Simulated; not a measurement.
# Pb2Tl4Zr2S8, r2SCAN: a self-consistent calculation at fixed positions

Program: an electronic-structure code (development build), plane waves with its own PAW datasets. The cell is strained, with displaced atoms. It was generated, and needn't be a real material.

## Input

Lengths are in Å, energies in eV and positions fractional. Keys for the starting density, mixing and convergence are left out.

```yaml
crystal:
  lattice:
    - [-0.185172, 8.310318, 0.150086]
    - [7.599694, -4.329364, -0.180801]
    - [2.232701, -0.166357, -6.351927]
  atoms:
    - { symbol: Pb, position: [0.608802, 0.989391, 0.768892] }
    - { symbol: Pb, position: [0.403446, 0.021397, 0.224192] }
    - { symbol: Tl, position: [0.601308, 0.502724, 0.726547] }
    - { symbol: Tl, position: [0.107047, 0.509489, 0.757854] }
    - { symbol: Tl, position: [0.391254, 0.507607, 0.211706] }
    - { symbol: Tl, position: [0.896116, 0.466275, 0.243511] }
    - { symbol: Zr, position: [0.130111, 0.976212, 0.756186] }
    - { symbol: Zr, position: [0.881297, 0.984189, 0.270395] }
    - { symbol: S, position: [0.20679, 0.170699, 0.047665] }
    - { symbol: S, position: [0.967643, 0.784253, 0.492741] }
    - { symbol: S, position: [0.820314, 0.81537, 0.009868] }
    - { symbol: S, position: [0.985642, 0.171939, 0.491317] }
    - { symbol: S, position: [0.465245, 0.208421, 0.577963] }
    - { symbol: S, position: [0.24862, 0.797031, 0.963412] }
    - { symbol: S, position: [0.546397, 0.758949, 0.439637] }
    - { symbol: S, position: [0.748326, 0.185442, 0.024134] }
kpoints:
  mp_grid: { grid: [3, 3, 3], shift: [0.5, 0.5, 0.0] }
magnetization:
  spin_polarized: false
scf:
  occupations: { method: fermi_dirac }
  lower_state_search: "off"
hamiltonian:
  pseudopotentials: { kind: paw }
  xc: r2scan
basis:
  ecutwfc: 500
```

## Result

- Free energy: -85326.8895 eV per cell, -5332.9306 eV per atom (its zero depends on the PAW datasets)
- Energy extrapolated to zero smearing: -85326.8888 eV per cell
- Valence electrons: 152
- k-points at the start of the run: 14
- Spin: not polarised

Electrons near each atom are the smooth valence density's integral over a sphere (radii in Å: Pb 1.40, Tl 1.40, Zr 1.40, S 1.32). The spheres may overlap, only waves up to 11 Å⁻¹ are summed, and the values aren't ionic charges.

| Atom | Electrons |
|---|---|
| Pb 1 | 11.95 |
| Pb 2 | 11.95 |
| Tl 3 | 11.28 |
| Tl 4 | 11.18 |
| Tl 5 | 11.20 |
| Tl 6 | 11.19 |
| Zr 7 | 9.98 |
| Zr 8 | 10.26 |
| S 9 | 5.42 |
| S 10 | 5.50 |
| S 11 | 5.42 |
| S 12 | 5.45 |
| S 13 | 5.40 |
| S 14 | 5.52 |
| S 15 | 5.41 |
| S 16 | 5.44 |

Long-wave Fourier components of the smooth valence density, as its integral over the cell times exp(-iG·r), in electrons:

| h k l | d, Å | Re | Im |
|---|---|---|---|
| 1 -1 0 | 7.249 | 0.15 | -0.47 |
| 1 0 0 | 7.057 | -1.17 | 1.32 |
| 0 1 0 | 7.045 | 12.8 | 1.84 |
| 0 0 1 | 6.317 | 4.91 | -1.11 |
| 0 1 1 | 5.797 | -0.87 | -1.38 |
| 1 -1 -1 | 5.345 | -11.9 | 3.37 |
| 1 0 1 | 5.079 | 0.69 | -7.34 |
| 1 0 -1 | 4.406 | -2.13 | -3.03 |
| 1 -1 1 | 4.337 | -2.40 | -2.31 |
| 2 -1 0 | 4.150 | -7.60 | 0.97 |
| 1 -2 0 | 4.142 | 0.96 | -8.60 |
| 1 -2 -1 | 4.124 | 3.26 | 3.25 |
| 0 1 -1 | 4.060 | 5.80 | 0.21 |
| 1 1 0 | 4.035 | -2.26 | 2.34 |

This state isn't known to be the ground state.
